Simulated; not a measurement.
# O12Co4V4, PBE +U: a self-consistent calculation at fixed positions

Program: an electronic-structure code (development build), plane waves with its own PAW datasets. The cell is a known structure type with other elements put in, at an estimated volume. It was generated, and needn't be a real material.

## Input

Lengths are in Å, energies in eV and positions fractional. Keys for the starting density, mixing and convergence are left out.

```yaml
crystal:
  lattice:
    - [5.46051669, 0.0, 0.0]
    - [0.0, 2.82320962, -4.14568344]
    - [-0.85339038, -3.26443925, -8.29136687]
  atoms:
    - { symbol: O, position: [0.1525, 0.96, 0.4025] }
    - { symbol: O, position: [0.6525, 0.96, 0.9025] }
    - { symbol: O, position: [0.4925, 0.555, 0.7425] }
    - { symbol: O, position: [0.9925, 0.555, 0.2425] }
    - { symbol: O, position: [0.355, 0.235, 0.605] }
    - { symbol: O, position: [0.855, 0.235, 0.105] }
    - { symbol: O, position: [0.3475, 0.04, 0.0975] }
    - { symbol: O, position: [0.8475, 0.04, 0.5975] }
    - { symbol: O, position: [0.0075, 0.445, 0.7575] }
    - { symbol: O, position: [0.5075, 0.445, 0.2575] }
    - { symbol: O, position: [0.145, 0.765, 0.895] }
    - { symbol: O, position: [0.645, 0.765, 0.395] }
    - { symbol: Co, position: [0.284, 0.142, 0.858] }
    - { symbol: Co, position: [0.784, 0.142, 0.358] }
    - { symbol: Co, position: [0.216, 0.858, 0.642] }
    - { symbol: Co, position: [0.716, 0.858, 0.142] }
    - { symbol: V, position: [0.216, 0.358, 0.142] }
    - { symbol: V, position: [0.716, 0.358, 0.642] }
    - { symbol: V, position: [0.284, 0.642, 0.358] }
    - { symbol: V, position: [0.784, 0.642, 0.858] }
kpoints:
  mp_grid: { grid: [4, 4, 3], shift: [0.0, 0.5, 0.0] }
magnetization:
  spin_polarized: true
scf:
  occupations: { method: fermi_dirac }
hamiltonian:
  pseudopotentials: { kind: paw }
  xc: pbe
  hubbard:
    projectors: all-electron-ortho-atomic
    sites:
      - { species: Co, l: d, u_eff: 3.28 }
      - { species: V, l: d, u_eff: 1.56 }
basis:
  ecutwfc: 420
```

## Result

- Free energy: -38954.4791 eV per cell, -1947.7240 eV per atom (its zero depends on the PAW datasets)
- Energy extrapolated to zero smearing: -38954.3539 eV per cell
- Valence electrons: 192
- k-points at the start of the run: 24
- Spin: collinear
- Total spin moment of the cell: about 16.0 μB

Electrons near each atom are the smooth valence density's integral over a sphere (radii in Å: O 0.95, Co 1.39, V 1.40). The spheres may overlap, only waves up to 11 Å⁻¹ are summed, and the values aren't ionic charges. The spin moments are the program's own, from other spheres that don't overlap.

| Atom | Electrons | Spin moment, μB |
|---|---|---|
| O 1 | 5.71 | -0.04 |
| O 2 | 5.71 | -0.04 |
| O 3 | 5.71 | -0.04 |
| O 4 | 5.71 | -0.04 |
| O 5 | 5.71 | -0.04 |
| O 6 | 5.71 | -0.04 |
| O 7 | 5.71 | -0.04 |
| O 8 | 5.71 | -0.04 |
| O 9 | 5.71 | -0.04 |
| O 10 | 5.71 | -0.04 |
| O 11 | 5.71 | -0.04 |
| O 12 | 5.71 | -0.04 |
| Co 13 | 17.12 | 2.25 |
| Co 14 | 17.12 | 2.25 |
| Co 15 | 17.12 | 2.25 |
| Co 16 | 17.12 | 2.25 |
| V 17 | 12.54 | 1.25 |
| V 18 | 12.54 | 1.25 |
| V 19 | 12.54 | 1.25 |
| V 20 | 12.54 | 1.25 |

Long-wave Fourier components of the smooth valence density, as its integral over the cell times exp(-iG·r), in electrons:

| h k l | d, Å | Re | Im |
|---|---|---|---|
| 1 0 -1 | 4.629 | -15.2 | 0.00 |
| 1 0 1 | 4.146 | 13.3 | 0.00 |
| 0 1 0 | 4.146 | 13.3 | 0.00 |
| 0 1 2 | 4.146 | 13.3 | 0.00 |
| 0 0 2 | 3.683 | -27.5 | 0.00 |
| 1 -1 -1 | 3.683 | -27.5 | 0.00 |
| 1 1 1 | 3.683 | -27.5 | 0.00 |
| 2 0 0 | 2.712 | -64.0 | 0.00 |
| 1 1 -1 | 2.712 | -64.0 | 0.00 |
| 1 -1 -3 | 2.712 | -64.0 | 0.00 |
| 1 -1 1 | 2.508 | 51.3 | 0.00 |
| 1 1 3 | 2.508 | 51.3 | 0.00 |
| 0 2 2 | 2.508 | 51.3 | 0.00 |
| 2 1 0 | 2.340 | -5.82 | 0.00 |

This state isn't known to be the ground state.
